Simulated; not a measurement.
# Ag3Er3Ge3, a composed functional: a self-consistent calculation at fixed positions

Program: an electronic-structure code (development build), plane waves with its own PAW datasets. The cell is disordered. It was generated, and needn't be a real material.

## Input

Lengths are in Å, energies in eV and positions fractional. Keys for the starting density, mixing and convergence are left out.

```yaml
crystal:
  lattice:
    - [6.335989, 0.179333, 0.505291]
    - [0.734375, 5.518291, 1.042547]
    - [-0.443437, 0.094048, 5.667178]
  atoms:
    - { symbol: Ag, position: [0.857622, 0.095931, 0.087609] }
    - { symbol: Ag, position: [0.211973, 0.215637, 0.479179] }
    - { symbol: Ag, position: [0.055246, 0.706444, 0.430085] }
    - { symbol: Er, position: [0.503196, 0.493726, 0.731667] }
    - { symbol: Er, position: [0.035996, 0.553682, 0.958997] }
    - { symbol: Er, position: [0.321232, 0.973179, 0.988803] }
    - { symbol: Ge, position: [0.828799, 0.995803, 0.668899] }
    - { symbol: Ge, position: [0.621743, 0.865143, 0.377409] }
    - { symbol: Ge, position: [0.765709, 0.430134, 0.339906] }
kpoints:
  mp_grid: { grid: [3, 4, 3], shift: [0.5, 0.0, 0.0] }
magnetization:
  spin_polarized: false
scf:
  occupations: { method: fermi_dirac }
  lower_state_search: "off"
hamiltonian:
  pseudopotentials: { kind: paw }
  xc: { exchange: rpw86, correlation: lyp }
basis:
  ecutwfc: 420
```

## Result

- Free energy: -72310.0519 eV per cell, -8034.4502 eV per atom (its zero depends on the PAW datasets)
- Energy extrapolated to zero smearing: -72309.2495 eV per cell
- Valence electrons: 165
- k-points at the start of the run: 19
- Spin: not polarised

Electrons near each atom are the smooth valence density's integral over a sphere (radii in Å: Ag 1.40, Er 1.40, Ge 1.40). The spheres may overlap, only waves up to 11 Å⁻¹ are summed, and the values aren't ionic charges.

| Atom | Electrons |
|---|---|
| Ag 1 | 18.36 |
| Ag 2 | 18.08 |
| Ag 3 | 18.28 |
| Er 4 | 20.10 |
| Er 5 | 20.15 |
| Er 6 | 20.08 |
| Ge 7 | 13.10 |
| Ge 8 | 13.17 |
| Ge 9 | 13.06 |

Long-wave Fourier components of the smooth valence density, as its integral over the cell times exp(-iG·r), in electrons:

| h k l | d, Å | Re | Im |
|---|---|---|---|
| 1 0 0 | 6.261 | 20.1 | 1.68 |
| 0 0 1 | 5.580 | -3.81 | -1.23 |
| 0 1 0 | 5.476 | 3.91 | 3.33 |
| 1 1 0 | 4.532 | -2.53 | 4.49 |
| 0 1 1 | 4.348 | 9.53 | -13.2 |
| 1 0 -1 | 4.232 | -4.96 | 9.12 |
| 1 0 1 | 4.102 | 15.2 | -21.6 |
| 1 -1 0 | 3.807 | -2.06 | -2.34 |
| 1 1 1 | 3.778 | -4.49 | 6.21 |
| 0 1 -1 | 3.580 | 7.97 | 10.0 |
| 1 -1 -1 | 3.395 | -27.9 | -20.7 |
| 1 1 -1 | 3.304 | 17.9 | -22.9 |
| 2 0 0 | 3.131 | -0.12 | 3.18 |
| 2 1 0 | 2.948 | -22.1 | 56.5 |

This state isn't known to be the ground state.
